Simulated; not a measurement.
# LaAu2C2, PBE: a self-consistent calculation at fixed positions

Program: an electronic-structure code (development build), plane waves with its own PAW datasets. The cell is a crystal's, with a point defect. It was generated, and needn't be a real material.

## Input

Lengths are in Å, energies in eV and positions fractional. Keys for the starting density, mixing and convergence are left out.

```yaml
crystal:
  lattice:
    - [-0.025274, 3.96591, 0.017558]
    - [4.060333, -0.025274, -0.009447]
    - [2.02923, 1.94857, -4.942384]
  atoms:
    - { symbol: La, position: [0.700277, 0.220994, 0.527792] }
    - { symbol: Au, position: [0.283619, 0.774814, 0.479205] }
    - { symbol: C, position: [0.403552, 0.336982, 0.220016] }
    - { symbol: C, position: [0.631124, 0.617513, 0.753447] }
    - { symbol: Au, position: [0.036968, 0.952679, 0.976931] }
kpoints:
  mp_grid: { grid: [5, 5, 4], shift: [0.5, 0.5, 0.0] }
magnetization:
  spin_polarized: false
scf:
  occupations: { method: fermi_dirac, width: 0.0967 }
  lower_state_search: "off"
hamiltonian:
  pseudopotentials: { kind: paw }
  xc: pbe
basis:
  ecutwfc: 420
```

## Result

- Free energy: -33042.0802 eV per cell, -6608.4160 eV per atom (its zero depends on the PAW datasets)
- Energy extrapolated to zero smearing: -33042.0272 eV per cell
- Valence electrons: 57
- k-points at the start of the run: 51
- Spin: not polarised

Electrons near each atom are the smooth valence density's integral over a sphere (radii in Å: La 1.40, Au 1.40, C 1.06). The spheres may overlap, only waves up to 11 Å⁻¹ are summed, and the values aren't ionic charges.

| Atom | Electrons |
|---|---|
| La 1 | 8.81 |
| Au 2 | 18.14 |
| C 3 | 3.39 |
| C 4 | 3.49 |
| Au 5 | 17.72 |

Long-wave Fourier components of the smooth valence density, as its integral over the cell times exp(-iG·r), in electrons:

| h k l | d, Å | Re | Im |
|---|---|---|---|
| 0 0 1 | 4.946 | -6.52 | 1.61 |
| 0 1 1 | 3.762 | 7.49 | -3.20 |
| 0 1 0 | 3.750 | 12.8 | 11.5 |
| 1 0 0 | 3.692 | 4.54 | -10.7 |
| 1 0 1 | 3.670 | 11.4 | 6.96 |
| 1 -1 0 | 2.855 | -1.06 | -6.59 |
| 1 1 1 | 2.819 | 0.84 | 4.19 |
| 0 1 2 | 2.565 | 8.55 | 13.1 |
| 0 1 -1 | 2.554 | 8.64 | -5.15 |
| 1 0 -1 | 2.546 | 16.1 | 2.65 |
| 1 0 2 | 2.525 | 12.7 | -6.25 |
| 1 -1 -1 | 2.483 | 20.4 | -7.31 |
| 0 0 2 | 2.473 | 17.6 | 3.73 |
| 1 -1 1 | 2.462 | 20.8 | -2.90 |

This state isn't known to be the ground state.
